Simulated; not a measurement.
# GaF2Br, HSE06: a self-consistent calculation at fixed positions

Program: an electronic-structure code (development build), plane waves with its own PAW datasets. The system is an isolated atom, molecule or cluster in a periodic box.

## Input

Lengths are in Å, energies in eV and positions fractional. Keys for the starting density, mixing and convergence are left out.

```yaml
crystal:
  lattice:
    - [15.668566, 0.0, 0.0]
    - [0.0, 15.668566, 0.0]
    - [0.0, 0.0, 15.668566]
  atoms:
    - { symbol: Ga, position: [0.5, 0.5, 0.5] }
    - { symbol: F, position: [0.604753212, 0.5, 0.543034381] }
    - { symbol: F, position: [0.447623394, 0.590718943, 0.543034381] }
    - { symbol: Br, position: [0.428470243, 0.376106826, 0.558771254] }
kpoints:
  mp_grid: { grid: [1, 1, 1], shift: [0, 0, 0] }
magnetization:
  spin_polarized: false
scf:
  occupations: { method: fermi_dirac }
hamiltonian:
  pseudopotentials: { kind: paw }
  xc: hse06
basis:
  ecutwfc: 420
```

## Result

- Free energy: -8184.8806 eV per cell, -2046.2201 eV per atom (its zero depends on the PAW datasets)
- Valence electrons: 34
- k-points at the start of the run: 1
- Spin: not polarised

Electrons near each atom are the smooth valence density's integral over a sphere (radii in Å: Ga 1.40, F 0.96, Br 1.40). The spheres may overlap, only waves up to 11 Å⁻¹ are summed, and the values aren't ionic charges.

| Atom | Electrons |
|---|---|
| Ga 1 | 12.59 |
| F 2 | 6.71 |
| F 3 | 6.71 |
| Br 4 | 5.99 |

Long-wave Fourier components of the smooth valence density, as its integral over the cell times exp(-iG·r), in electrons:

| h k l | d, Å | Re | Im |
|---|---|---|---|
| 0 0 1 | 15.669 | -32.5 | 6.42 |
| 0 1 0 | 15.669 | -30.3 | -0.97 |
| 1 0 0 | 15.669 | -30.8 | -0.92 |
| 0 1 1 | 11.079 | 29.6 | -4.64 |
| 0 1 -1 | 11.079 | 28.4 | 6.01 |
| 1 0 1 | 11.079 | 29.9 | -4.83 |
| 1 0 -1 | 11.079 | 29.0 | 6.29 |
| 1 1 0 | 11.079 | 26.7 | 0.26 |
| 1 -1 0 | 11.079 | 28.2 | -0.94 |
| 1 1 1 | 9.046 | -26.3 | 4.30 |
| 1 1 -1 | 9.046 | -25.2 | -4.16 |
| 1 -1 1 | 9.046 | -26.6 | 5.71 |
| 1 -1 -1 | 9.046 | -27.4 | -4.14 |
| 0 0 2 | 7.834 | 28.2 | -11.5 |

This state isn't known to be the ground state.
